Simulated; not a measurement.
# Te3, PBE: a self-consistent calculation at fixed positions

Program: an electronic-structure code (development build), plane waves with its own PAW datasets. The cell is a known structure type with other elements put in, at an estimated volume. It was generated, and needn't be a real material.

## Input

Lengths are in Å, energies in eV and positions fractional. Keys for the starting density, mixing and convergence are left out.

```yaml
crystal:
  lattice:
    - [4.713017, 0.0, 0.0]
    - [-2.356509, 4.081594, 0.0]
    - [0.0, 0.0, 5.34962]
  atoms:
    - { symbol: Te, position: [0.2254, 0.0, 0.33333] }
    - { symbol: Te, position: [0.0, 0.2254, 0.66666] }
    - { symbol: Te, position: [0.7746, 0.7746, 0.0] }
kpoints:
  mp_grid: { grid: [5, 5, 4], shift: [0.0, 0.0, 0.0] }
magnetization:
  spin_polarized: false
scf:
  occupations: { method: fermi_dirac }
  lower_state_search: "off"
hamiltonian:
  pseudopotentials: { kind: paw }
  xc: pbe
basis:
  ecutwfc: 420
```

## Result

- Free energy: -20938.8190 eV per cell, -6979.6063 eV per atom (its zero depends on the PAW datasets)
- Energy extrapolated to zero smearing: -20938.8183 eV per cell
- Valence electrons: 48
- k-points at the start of the run: 17
- Spin: not polarised

Electrons near each atom are the smooth valence density's integral over a sphere (radii in Å: Te 1.40). The spheres may overlap, only waves up to 11 Å⁻¹ are summed, and the values aren't ionic charges.

| Atom | Electrons |
|---|---|
| Te 1 | 14.24 |
| Te 2 | 14.24 |
| Te 3 | 14.24 |

Long-wave Fourier components of the smooth valence density, as its integral over the cell times exp(-iG·r), in electrons:

| h k l | d, Å | Re | Im |
|---|---|---|---|
| 0 1 0 | 4.082 | 15.2 | 0.00 |
| 1 0 0 | 4.082 | 15.2 | 0.00 |
| 1 -1 0 | 4.082 | 15.2 | 0.00 |
| 0 1 1 | 3.245 | 4.29 | 7.42 |
| 0 1 -1 | 3.245 | -12.8 | 22.2 |
| 1 0 1 | 3.245 | -12.8 | 22.2 |
| 1 0 -1 | 3.245 | 4.29 | 7.42 |
| 1 -1 1 | 3.245 | -8.57 | 0.00 |
| 1 -1 -1 | 3.245 | 25.6 | 0.00 |
| 1 1 0 | 2.357 | -4.75 | -12.1 |
| 1 -2 0 | 2.357 | -4.75 | -12.1 |
| 2 -1 0 | 2.357 | -4.75 | 12.1 |
| 0 1 2 | 2.237 | -8.89 | 15.4 |
| 0 1 -2 | 2.237 | 3.07 | 5.32 |

This state isn't known to be the ground state.
